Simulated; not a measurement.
# Tl4Ag2, a composed functional: a self-consistent calculation at fixed positions

Program: an electronic-structure code (development build), plane waves with its own PAW datasets. The cell is a known structure type with other elements put in, then strained and with its atoms displaced. It was generated, and needn't be a real material.

## Input

Lengths are in Å, energies in eV and positions fractional. Keys for the starting density, mixing and convergence are left out.

```yaml
crystal:
  lattice:
    - [-3.642857, 3.57034, 2.967983]
    - [3.57062, -3.634875, 2.958553]
    - [3.503374, 3.495392, -3.046999]
  atoms:
    - { symbol: Tl, position: [0.683405, 0.187465, 0.88018] }
    - { symbol: Tl, position: [0.145658, 0.402701, 0.522587] }
    - { symbol: Tl, position: [0.318544, 0.78799, 0.197707] }
    - { symbol: Tl, position: [0.880597, 0.666906, 0.594668] }
    - { symbol: Ag, position: [0.225207, 0.181928, 0.963682] }
    - { symbol: Ag, position: [0.751021, 0.700951, 0.997741] }
kpoints:
  mp_grid: { grid: [2, 2, 2], shift: [0, 0, 0] }
magnetization:
  spin_polarized: false
scf:
  occupations: { method: fermi_dirac }
hamiltonian:
  pseudopotentials: { kind: paw }
  xc:
    exchange: hjs_pbesol
    correlation: pbesol
    exx: { coeff: 0.242, omega: 0.278 }
basis:
  ecutwfc: 420
```

## Result

The hybrid ran on the mesh above. Its free energy and density were then corrected to a 4×4×4 mesh, by adding the change that a PBEsol run showed between the two meshes.

- Free energy: -60428.5568 eV per cell, -10071.4261 eV per atom (its zero depends on the PAW datasets)
- Valence electrons: 90
- k-points at the start of the run: 8
- Spin: not polarised

Electrons near each atom are the smooth valence density's integral over a sphere (radii in Å: Tl 1.40, Ag 1.40). The spheres may overlap, only waves up to 11 Å⁻¹ are summed, and the values aren't ionic charges.

| Atom | Electrons |
|---|---|
| Tl 1 | 11.31 |
| Tl 2 | 11.30 |
| Tl 3 | 11.27 |
| Tl 4 | 11.46 |
| Ag 5 | 18.17 |
| Ag 6 | 18.12 |

Long-wave Fourier components of the smooth valence density, as its integral over the cell times exp(-iG·r), in electrons:

| h k l | d, Å | Re | Im |
|---|---|---|---|
| 1 -1 0 | 5.098 | 12.9 | -7.49 |
| 0 0 1 | 4.899 | 24.1 | 8.26 |
| 1 0 -1 | 4.598 | 0.29 | -0.14 |
| 0 1 -1 | 4.590 | 2.72 | -1.85 |
| 1 0 0 | 4.488 | 7.44 | -0.81 |
| 0 1 0 | 4.485 | -4.88 | 3.91 |
| 1 -1 -1 | 3.534 | 11.1 | -15.4 |
| 1 -1 1 | 3.530 | 22.7 | -2.90 |
| 1 1 -1 | 2.962 | 2.05 | -2.94 |
| 2 -1 -1 | 2.839 | -16.6 | -5.69 |
| 1 -2 1 | 2.833 | 15.3 | -2.87 |
| 2 -1 0 | 2.811 | 19.1 | -0.58 |
| 1 -2 0 | 2.809 | -11.4 | -3.69 |
| 1 0 -2 | 2.792 | 11.0 | 8.63 |

This state isn't known to be the ground state.
